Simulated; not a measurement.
# HgSnCu2S4, PBEsol: a self-consistent calculation at fixed positions

Program: an electronic-structure code (development build), plane waves with its own PAW datasets. The cell is disordered. It was generated, and needn't be a real material.

## Input

Lengths are in Å, energies in eV and positions fractional. Keys for the starting density, mixing and convergence are left out.

```yaml
crystal:
  lattice:
    - [6.611862, 1.456627, 0.355707]
    - [0.974143, 5.418555, 1.695348]
    - [0.465188, -0.328431, 4.9902]
  atoms:
    - { symbol: Hg, position: [0.873392, 0.669327, 0.177527] }
    - { symbol: Sn, position: [0.571299, 0.161703, 0.864442] }
    - { symbol: Cu, position: [0.122064, 0.636915, 0.643504] }
    - { symbol: Cu, position: [0.523059, 0.461559, 0.29567] }
    - { symbol: S, position: [0.49533, 0.964509, 0.429343] }
    - { symbol: S, position: [0.936582, 0.172384, 0.079128] }
    - { symbol: S, position: [0.083812, 0.204983, 0.517869] }
    - { symbol: S, position: [0.305708, 0.874992, 0.909947] }
kpoints:
  mp_grid: { grid: [3, 4, 4], shift: [0.5, 0.5, 0.0] }
magnetization:
  spin_polarized: false
scf:
  occupations: { method: fermi_dirac }
  lower_state_search: "off"
hamiltonian:
  pseudopotentials: { kind: paw }
  xc: pbesol
basis:
  ecutwfc: 420
```

## Result

- Free energy: -36330.3762 eV per cell, -4541.2970 eV per atom (its zero depends on the PAW datasets)
- Energy extrapolated to zero smearing: -36330.2957 eV per cell
- Valence electrons: 96
- k-points at the start of the run: 24
- Spin: not polarised

Electrons near each atom are the smooth valence density's integral over a sphere (radii in Å: Hg 1.40, Sn 1.40, Cu 1.40, S 1.32). The spheres may overlap, only waves up to 11 Å⁻¹ are summed, and the values aren't ionic charges.

| Atom | Electrons |
|---|---|
| Hg 1 | 18.50 |
| Sn 2 | 12.03 |
| Cu 3 | 17.97 |
| Cu 4 | 18.07 |
| S 5 | 5.08 |
| S 6 | 5.02 |
| S 7 | 5.01 |
| S 8 | 5.07 |

Long-wave Fourier components of the smooth valence density, as its integral over the cell times exp(-iG·r), in electrons:

| h k l | d, Å | Re | Im |
|---|---|---|---|
| 1 0 0 | 6.260 | -1.02 | 2.80 |
| 0 1 0 | 5.198 | -19.1 | 9.93 |
| 1 1 0 | 4.994 | 0.67 | 21.9 |
| 0 0 1 | 4.864 | -1.60 | -10.6 |
| 0 1 1 | 4.008 | 13.3 | 12.2 |
| 1 1 1 | 3.990 | -18.5 | -4.22 |
| 1 0 1 | 3.914 | 18.2 | 21.9 |
| 1 0 -1 | 3.772 | -21.4 | 5.72 |
| 1 -1 0 | 3.430 | -8.10 | -20.7 |
| 2 1 0 | 3.258 | -17.7 | -6.19 |
| 0 1 -1 | 3.222 | 8.10 | -18.7 |
| 1 1 -1 | 3.132 | 7.97 | -0.71 |
| 2 0 0 | 3.130 | 23.6 | -11.1 |
| 1 -1 -1 | 2.979 | 10.8 | 25.9 |

This state isn't known to be the ground state.
